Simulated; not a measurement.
# Am4, PBE: a self-consistent calculation at fixed positions

Program: an electronic-structure code (development build), plane waves with its own PAW datasets. The cell is a known structure type with other elements put in, at an estimated volume. It was generated, and needn't be a real material.

## Input

Lengths are in Å, energies in eV and positions fractional. Keys for the starting density, mixing and convergence are left out.

```yaml
crystal:
  lattice:
    - [3.649389, 0.0, 5.770109]
    - [-1.824695, 3.160466, 0.0]
    - [3.649389, 0.0, -5.770109]
  atoms:
    - { symbol: Am, position: [0.291665, 0.66667, 0.041665], spin: 6, spin_axis: [0.93457, 0.22431, 0.27616] }
    - { symbol: Am, position: [0.791665, 0.66667, 0.541665], spin: 6, spin_axis: [-0.66009, 0.74055, -0.12599] }
    - { symbol: Am, position: [0.20833, 0.33333, 0.45833], spin: 6, spin_axis: [0.64629, -0.13585, 0.7509] }
    - { symbol: Am, position: [0.70833, 0.33333, 0.95833], spin: 6, spin_axis: [-0.24444, -0.90128, -0.35768] }
kpoints:
  mp_grid: { grid: [3, 6, 3], shift: [0.5, 0.0, 0.5] }
magnetization:
  noncollinear: true
  spin_orbit: false
scf:
  occupations: { method: gaussian, width: 0.1048 }
hamiltonian:
  pseudopotentials: { kind: paw }
  xc: pbe
basis:
  ecutwfc: 420
```

## Result

- Free energy: -62460.2093 eV per cell, -15615.0523 eV per atom (its zero depends on the PAW datasets)
- Energy extrapolated to zero smearing: -62460.1904 eV per cell
- Valence electrons: 68
- k-points at the start of the run: 54
- Spin: spinor wavefunctions
- Total spin moment of the cell: about (0.0, 0.0, 0.0) μB

Electrons near each atom are the smooth valence density's integral over a sphere (radii in Å: Am 1.40). The spheres may overlap, only waves up to 11 Å⁻¹ are summed, and the values aren't ionic charges. The spin moments are the program's own, under a smooth weight round each atom that overlaps its neighbours', so an atom can show some of a neighbour's spin and they needn't add up to the total.

| Atom | Electrons | Spin moment (x, y, z), μB |
|---|---|---|
| Am 1 | 14.44 | 4.87, 0.58, 2.94 |
| Am 2 | 14.44 | -4.86, -0.58, -2.95 |
| Am 3 | 14.44 | 4.85, 0.53, 2.98 |
| Am 4 | 14.44 | -4.84, -0.54, -2.99 |

Long-wave Fourier components of the smooth valence density, as the integral over the cell of the density times exp(-iG·r), in electrons:

| h k l | d, Å | Re | Im |
|---|---|---|---|
| 0 1 0 | 3.160 | -18.2 | 0.00 |
| 1 -1 1 | 3.160 | -18.2 | 0.00 |
| 1 0 1 | 3.160 | -18.2 | 0.00 |
| 2 0 -2 | 2.885 | -33.0 | 0.00 |
| 1 -1 -1 | 2.772 | -27.3 | 0.00 |
| 1 1 -1 | 2.772 | 27.4 | 0.00 |
| 0 1 -2 | 2.772 | -27.3 | 0.00 |
| 2 -1 0 | 2.772 | 27.4 | 0.00 |
| 0 0 2 | 2.772 | 27.3 | 0.00 |
| 2 0 0 | 2.772 | -27.4 | 0.00 |
| 2 -1 -2 | 2.131 | 10.8 | 0.00 |
| 2 1 -2 | 2.131 | 10.8 | 0.00 |
| 3 -1 -1 | 2.131 | 10.8 | 0.00 |
| 1 1 -3 | 2.131 | 10.8 | 0.00 |

This state isn't known to be the ground state. An open f shell has many self-consistent states, and a run often ends in a higher one.
